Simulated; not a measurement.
# Ni2, PBE: a self-consistent calculation at fixed positions

Program: an electronic-structure code (development build), plane waves with its own PAW datasets. The system is an isolated atom, molecule or cluster in a periodic box.

## Input

Lengths are in Å, energies in eV and positions fractional. Keys for the starting density, mixing and convergence are left out.

```yaml
crystal:
  lattice:
    - [7.000481, 0.0, 0.0]
    - [0.0, 7.903182, 0.0]
    - [0.0, 0.0, 9.459068]
  atoms:
    - { symbol: Ni, position: [0.851923, 0.339443, 0.744711] }
    - { symbol: Ni, position: [0.620127, 0.111367, 0.829539] }
kpoints:
  mp_grid: { grid: [1, 1, 1], shift: [0.0, 0.0, 0.0] }
magnetization:
  spin_polarized: false
scf:
  occupations: { method: fermi_dirac }
  lower_state_search: "off"
hamiltonian:
  pseudopotentials: { kind: paw }
  xc: pbe
basis:
  ecutwfc: 420
```

## Result

- Free energy: -11671.9829 eV per cell, -5835.9914 eV per atom (its zero depends on the PAW datasets)
- Energy extrapolated to zero smearing: -11671.7082 eV per cell
- Valence electrons: 36
- k-points at the start of the run: 1
- Spin: not polarised

Electrons near each atom are the smooth valence density's integral over a sphere (radii in Å: Ni 1.38). The spheres may overlap, only waves up to 11 Å⁻¹ are summed, and the values aren't ionic charges.

| Atom | Electrons |
|---|---|
| Ni 1 | 16.90 |
| Ni 2 | 16.90 |

Long-wave Fourier components of the smooth valence density, as its integral over the cell times exp(-iG·r), in electrons:

| h k l | d, Å | Re | Im |
|---|---|---|---|
| 0 0 1 | 9.459 | 7.75 | 32.6 |
| 0 1 0 | 7.903 | 4.00 | -25.7 |
| 1 0 0 | 7.000 | -2.22 | 25.2 |
| 0 1 1 | 6.065 | 29.8 | -2.35 |
| 0 1 -1 | 6.065 | -17.3 | -7.05 |
| 1 0 1 | 5.627 | -29.0 | 4.25 |
| 1 0 -1 | 5.627 | 17.1 | 5.70 |
| 1 1 0 | 5.240 | 4.32 | 1.07 |
| 1 -1 0 | 5.240 | -32.2 | 2.15 |
| 0 0 2 | 4.729 | -24.4 | 12.3 |
| 1 1 1 | 4.584 | -0.11 | 12.2 |
| 1 1 -1 | 4.584 | -1.83 | 3.55 |
| 1 -1 1 | 4.584 | -8.96 | -29.0 |
| 1 -1 -1 | 4.584 | -5.00 | 29.7 |

This state isn't known to be the ground state.
